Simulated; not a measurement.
# Fe2Co4O8, PBE +U: a self-consistent calculation at fixed positions

Program: an electronic-structure code (development build), plane waves with its own PAW datasets. The cell is a known structure type with other elements put in, at an estimated volume. It was generated, and needn't be a real material.

## Input

Lengths are in Å, energies in eV and positions fractional. Keys for the starting density, mixing and convergence are left out.

```yaml
crystal:
  lattice:
    - [2.84466988, 0.0, 0.0]
    - [1.42233494, -4.69471418, 0.0]
    - [0.0, 0.0, -9.61872313]
  atoms:
    - { symbol: Fe, position: [0.1128, 0.7744, 0.75] }
    - { symbol: Fe, position: [0.8872, 0.2256, 0.25] }
    - { symbol: Co, position: [0.3686, 0.2628, 0.9286] }
    - { symbol: Co, position: [0.6314, 0.7372, 0.4286] }
    - { symbol: Co, position: [0.6314, 0.7372, 0.0714] }
    - { symbol: Co, position: [0.3686, 0.2628, 0.5714] }
    - { symbol: O, position: [0.0, 0.0, 0.0] }
    - { symbol: O, position: [0.0, 0.0, 0.5] }
    - { symbol: O, position: [0.4656, 0.0688, 0.75] }
    - { symbol: O, position: [0.5344, 0.9312, 0.25] }
    - { symbol: O, position: [0.264, 0.472, 0.3891] }
    - { symbol: O, position: [0.736, 0.528, 0.8891] }
    - { symbol: O, position: [0.736, 0.528, 0.6109] }
    - { symbol: O, position: [0.264, 0.472, 0.1109] }
kpoints:
  mp_grid: { grid: [7, 4, 2], shift: [0.0, 0.5, 0.0] }
magnetization:
  spin_polarized: true
scf:
  occupations: { method: cold, width: 0.2786 }
hamiltonian:
  pseudopotentials: { kind: paw }
  xc: pbe
  hubbard:
    projectors: all-electron-ortho-atomic
    sites:
      - { species: Co, l: d, u_eff: 2.0 }
      - { species: Fe, l: d, u_eff: 6.11 }
basis:
  ecutwfc: 420
```

## Result

- Free energy: -33990.0293 eV per cell, -2427.8592 eV per atom (its zero depends on the PAW datasets)
- Energy extrapolated to zero smearing: -33990.0293 eV per cell
- Valence electrons: 148
- k-points at the start of the run: 28 (the crystal's symmetry wasn't imposed)
- Spin: collinear
- Total spin moment of the cell: about 0.0 μB

Electrons near each atom are the smooth valence density's integral over a sphere (radii in Å: Fe 1.40, Co 1.39, O 0.95). The spheres may overlap, only waves up to 11 Å⁻¹ are summed, and the values aren't ionic charges. The spin moments are the program's own, from other spheres that don't overlap.

| Atom | Electrons | Spin moment, μB |
|---|---|---|
| Fe 1 | 15.40 | -3.34 |
| Fe 2 | 15.40 | 3.34 |
| Co 3 | 17.39 | -0.04 |
| Co 4 | 17.39 | 0.04 |
| Co 5 | 17.39 | 0.04 |
| Co 6 | 17.39 | -0.04 |
| O 7 | 5.70 | 0.00 |
| O 8 | 5.70 | 0.00 |
| O 9 | 5.73 | 0.02 |
| O 10 | 5.73 | -0.02 |
| O 11 | 5.68 | -0.02 |
| O 12 | 5.68 | 0.02 |
| O 13 | 5.68 | 0.02 |
| O 14 | 5.68 | -0.02 |

Long-wave Fourier components of the smooth valence density, as its integral over the cell times exp(-iG·r), in electrons:

| h k l | d, Å | Re | Im |
|---|---|---|---|
| 0 0 2 | 4.809 | 13.2 | 0.00 |
| 0 1 0 | 4.695 | -1.14 | 0.00 |
| 0 1 1 | 4.219 | 0.87 | 0.00 |
| 0 1 -1 | 4.219 | -0.87 | 0.00 |
| 0 1 2 | 3.360 | -8.79 | 0.00 |
| 0 1 -2 | 3.360 | -8.79 | 0.00 |
| 1 0 0 | 2.723 | -17.2 | 0.00 |
| 1 1 0 | 2.723 | -17.2 | 0.00 |
| 0 1 3 | 2.648 | 60.2 | 0.00 |
| 0 1 -3 | 2.648 | -60.2 | 0.00 |
| 1 0 1 | 2.620 | 19.7 | 0.00 |
| 1 0 -1 | 2.620 | -19.7 | 0.00 |
| 1 1 1 | 2.620 | -19.7 | 0.00 |
| 1 1 -1 | 2.620 | 19.7 | 0.00 |

This state isn't known to be the ground state.
